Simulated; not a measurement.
# Cr2N2, r2SCAN: a self-consistent calculation at fixed positions

Program: an electronic-structure code (development build), plane waves with its own PAW datasets. The cell is a known structure type with other elements put in, at an estimated volume. It was generated, and needn't be a real material.

## Input

Lengths are in Å, energies in eV and positions fractional. Keys for the starting density, mixing and convergence are left out.

```yaml
crystal:
  lattice:
    - [4.22879055, 2.11439527, 2.11439527]
    - [2.11439527, 4.22879055, 2.11439527]
    - [2.11439527, 2.11439527, 4.22879055]
  atoms:
    - { symbol: Cr, position: [0.0, 0.0, 0.0], spin: 3.0 }
    - { symbol: Cr, position: [0.5, 0.5, 0.5], spin: -3.0 }
    - { symbol: "N", position: [0.25, 0.25, 0.25] }
    - { symbol: "N", position: [0.75, 0.75, 0.75] }
kpoints:
  mp_grid: { grid: [7, 7, 7], shift: [0.0, 0.0, 0.0] }
magnetization:
  spin_polarized: true
scf:
  occupations: { method: fermi_dirac, width: 0.01 }
hamiltonian:
  pseudopotentials: { kind: paw }
  xc: r2scan
basis:
  ecutwfc: 500
```

## Result

- Free energy: -7538.3385 eV per cell, -1884.5846 eV per atom (its zero depends on the PAW datasets)
- Energy extrapolated to zero smearing: -7538.3385 eV per cell
- Valence electrons: 38
- k-points at the start of the run: 44
- Spin: collinear
- Total spin moment of the cell: about 0.0 μB

Electrons near each atom are the smooth valence density's integral over a sphere (radii in Å: Cr 1.40, N 1.02). The spheres may overlap, only waves up to 11 Å⁻¹ are summed, and the values aren't ionic charges. The spin moments are the program's own, from other spheres that don't overlap.

| Atom | Electrons | Spin moment, μB |
|---|---|---|
| Cr 1 | 13.74 | 2.45 |
| Cr 2 | 13.74 | -2.45 |
| N 3 | 5.01 | 0.00 |
| N 4 | 5.01 | 0.00 |

Long-wave Fourier components of the smooth valence density, as its integral over the cell times exp(-iG·r), in electrons:

| h k l | d, Å | Re | Im |
|---|---|---|---|
| 0 1 1 | 2.442 | 10.4 | 0.00 |
| 1 0 1 | 2.442 | 10.4 | 0.00 |
| 1 1 0 | 2.442 | 10.4 | 0.00 |
| 2 2 2 | 2.442 | 10.4 | 0.00 |
| 1 1 2 | 2.114 | 18.6 | 0.00 |
| 1 2 1 | 2.114 | 18.6 | 0.00 |
| 2 1 1 | 2.114 | 18.6 | 0.00 |
| 0 1 -1 | 1.495 | 10.9 | 0.00 |
| 1 0 -1 | 1.495 | 10.9 | 0.00 |
| 1 -1 0 | 1.495 | 10.9 | 0.00 |
| 3 3 2 | 1.495 | 11.0 | 0.00 |
| 2 3 3 | 1.495 | 11.0 | 0.00 |
| 3 2 3 | 1.495 | 11.0 | 0.00 |
| 0 0 2 | 1.275 | 5.42 | 0.00 |

This state isn't known to be the ground state.
